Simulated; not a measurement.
# NbCrF6, PBE +U with spin-orbit coupling: a self-consistent calculation at fixed positions

Program: an electronic-structure code (development build), plane waves with its own PAW datasets. The cell is strained, with displaced atoms. It was generated, and needn't be a real material.

## Input

Lengths are in Å, energies in eV and positions fractional. Keys for the starting density, mixing and convergence are left out.

```yaml
crystal:
  lattice:
    - [-0.02574, 5.48326, 0.079845]
    - [5.382682, -0.02574, 0.05589]
    - [2.635834, 2.667848, -3.96055]
  atoms:
    - { symbol: Nb, position: [0.003926, 0.997163, 0.006243], spin: 1, spin_axis: [0.48324, 0.48911, -0.72611] }
    - { symbol: Cr, position: [0.498224, 0.510569, 0.998025], spin: -3, spin_axis: [0.48324, 0.48911, -0.72611] }
    - { symbol: F, position: [0.249173, 0.250924, 0.993564] }
    - { symbol: F, position: [0.258999, 0.758281, 0.994322] }
    - { symbol: F, position: [0.752799, 0.751856, 0.999857] }
    - { symbol: F, position: [0.754601, 0.244239, 0.003062] }
    - { symbol: F, position: [0.224619, 0.216639, 0.566555] }
    - { symbol: F, position: [0.785505, 0.774579, 0.436912] }
kpoints:
  mp_grid: { grid: [4, 4, 5], shift: [0.5, 0.0, 0.5] }
magnetization:
  noncollinear: true
  spin_orbit: true
scf:
  occupations: { method: gaussian, width: 0.1541 }
hamiltonian:
  pseudopotentials: { kind: paw_fr }
  xc: pbe
  hubbard:
    projectors: all-electron-ortho-atomic
    sites:
      - { species: Cr, l: d, u_eff: 1.07 }
      - { species: Nb, l: d, u_eff: 1.71 }
basis:
  ecutwfc: 420
```

## Result

- Free energy: -12782.4638 eV per cell, -1597.8080 eV per atom (its zero depends on the PAW datasets)
- Energy extrapolated to zero smearing: -12782.4638 eV per cell
- Valence electrons: 69
- k-points at the start of the run: 80
- Spin: spinor wavefunctions
- Total spin moment of the cell: about (-0.4, -0.4, 3.0) μB

Electrons near each atom are the smooth valence density's integral over a sphere (radii in Å: Nb 1.40, Cr 1.40, F 0.96). The spheres may overlap, only waves up to 11 Å⁻¹ are summed, and the values aren't ionic charges. The spin moments are the program's own, under a smooth weight round each atom that overlaps its neighbours', so an atom can show some of a neighbour's spin and they needn't add up to the total.

| Atom | Electrons | Spin moment (x, y, z), μB |
|---|---|---|
| Nb 1 | 13.33 | 0.08, 0.07, -0.57 |
| Cr 2 | 13.71 | -0.46, -0.43, 3.24 |
| F 3 | 6.85 | -0.01, -0.01, 0.06 |
| F 4 | 6.85 | -0.02, -0.02, 0.13 |
| F 5 | 6.83 | -0.01, -0.01, 0.11 |
| F 6 | 6.81 | -0.01, -0.01, 0.04 |
| F 7 | 6.86 | -0.01, -0.01, 0.06 |
| F 8 | 6.88 | -0.01, -0.01, 0.07 |

Eigenvalues of the Hubbard occupation matrices (spin and orbital together):

- Nb 1 4d: 0.17 0.21 0.22 0.22 0.22 0.25 0.25 0.29 0.29 0.94
- Cr 2 3d: 0.04 0.04 0.08 0.10 0.14 0.18 0.96 0.98 0.98 0.98

Long-wave Fourier components of the smooth valence density, as its integral over the cell times exp(-iG·r), in electrons:

| h k l | d, Å | Re | Im |
|---|---|---|---|
| 1 0 0 | 4.595 | 0.28 | -0.42 |
| 0 1 0 | 4.519 | 0.79 | 0.95 |
| 1 0 1 | 4.470 | 1.12 | -0.92 |
| 0 1 1 | 4.431 | 1.17 | 0.48 |
| 0 0 1 | 4.026 | 32.8 | 0.28 |
| 1 -1 0 | 3.859 | 31.0 | 0.21 |
| 1 1 1 | 3.821 | 30.9 | -1.60 |
| 1 1 0 | 2.823 | 5.39 | -0.88 |
| 1 -1 -1 | 2.794 | 5.52 | 1.30 |
| 1 -1 1 | 2.778 | 5.39 | 1.51 |
| 2 0 1 | 2.741 | 4.47 | -0.28 |
| 1 1 2 | 2.723 | 5.42 | -1.17 |
| 0 2 1 | 2.691 | 4.31 | -0.59 |
| 1 0 -1 | 2.440 | -8.63 | 0.23 |

This state isn't known to be the ground state.
